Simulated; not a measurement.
# Ba3P3Na3, HSE06: a self-consistent calculation at fixed positions

Program: an electronic-structure code (development build), plane waves with its own PAW datasets. The cell matches entry 8104015 of the Crystallography Open Database, at 1.025 times its volume per atom.

## Input

Lengths are in Å, energies in eV and positions fractional. Keys for the starting density, mixing and convergence are left out.

```yaml
crystal:
  lattice:
    - [4.002488, 6.93251, 0.0]
    - [-4.002488, 6.93251, 0.0]
    - [0.0, 0.0, 4.714265]
  atoms:
    - { symbol: Ba, position: [0.58525, 0.41475, 0.5] }
    - { symbol: Ba, position: [0.41475, 0.0, 0.5] }
    - { symbol: Ba, position: [0.0, 0.58525, 0.5] }
    - { symbol: P, position: [0.33333, 0.33334, 0.0] }
    - { symbol: P, position: [0.66667, 0.66666, 0.0] }
    - { symbol: Na, position: [0.238, 0.762, 0.0] }
    - { symbol: Na, position: [0.762, 0.0, 0.0] }
    - { symbol: Na, position: [0.0, 0.238, 0.0] }
    - { symbol: P, position: [0.0, 0.0, 0.5] }
kpoints:
  mp_grid: { grid: [2, 2, 2], shift: [0, 0, 0] }
magnetization:
  spin_polarized: false
scf:
  occupations: { method: fermi_dirac }
hamiltonian:
  pseudopotentials: { kind: paw }
  xc: hse06
basis:
  ecutwfc: 420
```

## Result

The hybrid ran on the mesh above. Its free energy and density were then corrected to a 3×3×4 mesh, by adding the change that a PBE run showed between the two meshes.

- Free energy: -24599.0667 eV per cell, -2733.2296 eV per atom (its zero depends on the PAW datasets)
- Valence electrons: 72
- k-points at the start of the run: 4
- Spin: not polarised

Electrons near each atom are the smooth valence density's integral over a sphere (radii in Å: Ba 1.40, P 1.39, Na 1.40). The spheres may overlap, only waves up to 11 Å⁻¹ are summed, and the values aren't ionic charges.

| Atom | Electrons |
|---|---|
| Ba 1 | 7.35 |
| Ba 2 | 7.35 |
| Ba 3 | 7.35 |
| P 4 | 4.35 |
| P 5 | 4.35 |
| Na 6 | 8.30 |
| Na 7 | 8.30 |
| Na 8 | 8.30 |
| P 9 | 4.33 |

Long-wave Fourier components of the smooth valence density, as its integral over the cell times exp(-iG·r), in electrons:

| h k l | d, Å | Re | Im |
|---|---|---|---|
| 0 1 0 | 6.933 | 3.86 | 0.00 |
| 1 0 0 | 6.933 | 3.86 | 0.00 |
| 1 1 0 | 6.933 | 3.86 | 0.00 |
| 0 0 1 | 4.714 | 8.47 | 0.00 |
| 1 2 0 | 4.003 | -3.32 | 3.70 |
| 1 -1 0 | 4.003 | -3.32 | 3.70 |
| 2 1 0 | 4.003 | -3.32 | -3.70 |
| 0 1 1 | 3.898 | 6.10 | 0.00 |
| 0 1 -1 | 3.898 | 6.10 | 0.00 |
| 1 0 1 | 3.898 | 6.10 | 0.00 |
| 1 0 -1 | 3.898 | 6.10 | 0.00 |
| 1 1 1 | 3.898 | 6.10 | 0.00 |
| 1 1 -1 | 3.898 | 6.10 | 0.00 |
| 0 2 0 | 3.466 | 1.62 | 0.00 |

This state isn't known to be the ground state.
